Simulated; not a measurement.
# AgCd2Au, r2SCAN: a self-consistent calculation at fixed positions

Program: an electronic-structure code (development build), plane waves with its own PAW datasets. The cell is a slab in vacuum. It was generated, and needn't be a real material.

## Input

Lengths are in Å, energies in eV and positions fractional. Keys for the starting density, mixing and convergence are left out.

```yaml
crystal:
  lattice:
    - [4.770542, 0.0, 0.0]
    - [-0.05057, 6.688518, 0.0]
    - [0.0, 0.0, 17.13762331]
  atoms:
    - { symbol: Ag, position: [0.248763, 0.266131, 0.49598476] }
    - { symbol: Cd, position: [0.735005, 0.47154, 0.50164965] }
    - { symbol: Cd, position: [0.771374, 0.979353, 0.50119602] }
    - { symbol: Au, position: [0.256744, 0.773609, 0.50401524] }
kpoints:
  mp_grid: { grid: [4, 3, 1], shift: [0.5, 0.0, 0.0] }
magnetization:
  spin_polarized: false
scf:
  occupations: { method: fermi_dirac }
  lower_state_search: "off"
hamiltonian:
  pseudopotentials: { kind: paw }
  xc: r2scan
efield:
  axis: 3
  dipole_correction: true
basis:
  ecutwfc: 500
```

## Result

- Free energy: -37301.8408 eV per cell, -9325.4602 eV per atom (its zero depends on the PAW datasets)
- Energy extrapolated to zero smearing: -37301.8195 eV per cell
- Valence electrons: 78
- k-points at the start of the run: 6
- Spin: not polarised

Electrons near each atom are the smooth valence density's integral over a sphere (radii in Å: Ag 1.40, Cd 1.40, Au 1.40). The spheres may overlap, only waves up to 11 Å⁻¹ are summed, and the values aren't ionic charges.

| Atom | Electrons |
|---|---|
| Ag 1 | 17.96 |
| Cd 2 | 18.64 |
| Cd 3 | 18.66 |
| Au 4 | 17.75 |

Long-wave Fourier components of the smooth valence density, as the integral over the cell of the density times exp(-iG·r), in electrons:

| h k l | d, Å | Re | Im |
|---|---|---|---|
| 0 0 1 | 17.138 | -76.9 | 0.35 |
| 0 0 2 | 8.569 | 73.6 | -0.67 |
| 0 1 0 | 6.689 | 0.91 | -1.15 |
| 0 1 1 | 6.231 | -1.73 | 1.24 |
| 0 1 -1 | 6.231 | -0.06 | 1.12 |
| 0 0 3 | 5.713 | -68.6 | 0.93 |
| 0 1 2 | 5.272 | 2.45 | -1.39 |
| 0 1 -2 | 5.272 | -0.76 | -1.16 |
| 1 0 0 | 4.770 | 0.13 | 1.61 |
| 1 0 1 | 4.596 | -0.43 | -1.70 |
| 1 0 -1 | 4.596 | 0.17 | -1.66 |
| 0 1 3 | 4.344 | -3.01 | 1.55 |
| 0 1 -3 | 4.344 | 1.47 | 1.24 |
| 0 0 4 | 4.284 | 62.6 | -1.11 |

This state isn't known to be the ground state.
